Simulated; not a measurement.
# Si4F2, a composed functional: a self-consistent calculation at fixed positions

Program: an electronic-structure code (development build), plane waves with its own PAW datasets. The cell is a known structure type with other elements put in, at an estimated volume. It was generated, and needn't be a real material.

## Input

Lengths are in Å, energies in eV and positions fractional. Keys for the starting density, mixing and convergence are left out.

```yaml
crystal:
  lattice:
    - [3.576622, 0.0, 0.0]
    - [1.788311, -7.095556, 0.0]
    - [0.0, 0.0, -3.528549]
  atoms:
    - { symbol: Si, position: [0.75, 0.5, 0.75] }
    - { symbol: Si, position: [0.25, 0.5, 0.25] }
    - { symbol: F, position: [0.104, 0.792, 0.75] }
    - { symbol: F, position: [0.896, 0.208, 0.25] }
    - { symbol: Si, position: [0.439, 0.122, 0.75] }
    - { symbol: Si, position: [0.561, 0.878, 0.25] }
kpoints:
  mp_grid: { grid: [3, 2, 3], shift: [0, 0, 0] }
magnetization:
  spin_polarized: false
scf:
  occupations: { method: methfessel_paxton, width: 0.029 }
hamiltonian:
  pseudopotentials: { kind: paw }
  xc:
    exchange: pbe
    correlation: pbe
    exx: [{ coeff: 0.345, omega: 0.852 }, { coeff: 0.097 }]
basis:
  ecutwfc: 420
```

## Result

The hybrid ran on the mesh above. Its free energy and density were then corrected to a 5×3×5 mesh, by adding the change that a PBE run showed between the two meshes.

- Free energy: -4154.9041 eV per cell, -692.4840 eV per atom (its zero depends on the PAW datasets)
- Valence electrons: 30
- k-points at the start of the run: 8
- Spin: not polarised

Electrons near each atom are the smooth valence density's integral over a sphere (radii in Å: Si 1.40, F 0.96). The spheres may overlap, only waves up to 11 Å⁻¹ are summed, and the values aren't ionic charges.

| Atom | Electrons |
|---|---|
| Si 1 | 3.14 |
| Si 2 | 3.14 |
| F 3 | 6.67 |
| F 4 | 6.67 |
| Si 5 | 2.89 |
| Si 6 | 2.89 |

Long-wave Fourier components of the smooth valence density, as its integral over the cell times exp(-iG·r), in electrons:

| h k l | d, Å | Re | Im |
|---|---|---|---|
| 0 1 0 | 7.096 | 1.68 | 0.00 |
| 0 2 0 | 3.548 | -6.88 | 0.00 |
| 1 0 0 | 3.468 | 6.51 | 0.00 |
| 1 1 0 | 3.468 | 6.53 | 0.00 |
| 0 1 1 | 3.159 | -9.33 | 0.00 |
| 0 1 -1 | 3.159 | 9.33 | 0.00 |
| 1 2 0 | 2.853 | -4.79 | 0.00 |
| 1 -1 0 | 2.853 | -4.79 | 0.00 |
| 0 2 1 | 2.502 | -4.29 | 0.00 |
| 0 2 -1 | 2.502 | 4.29 | 0.00 |
| 1 0 1 | 2.473 | 5.60 | 0.00 |
| 1 0 -1 | 2.473 | -5.60 | 0.00 |
| 1 1 1 | 2.473 | -5.60 | 0.00 |
| 1 1 -1 | 2.473 | 5.60 | 0.00 |

This state isn't known to be the ground state.
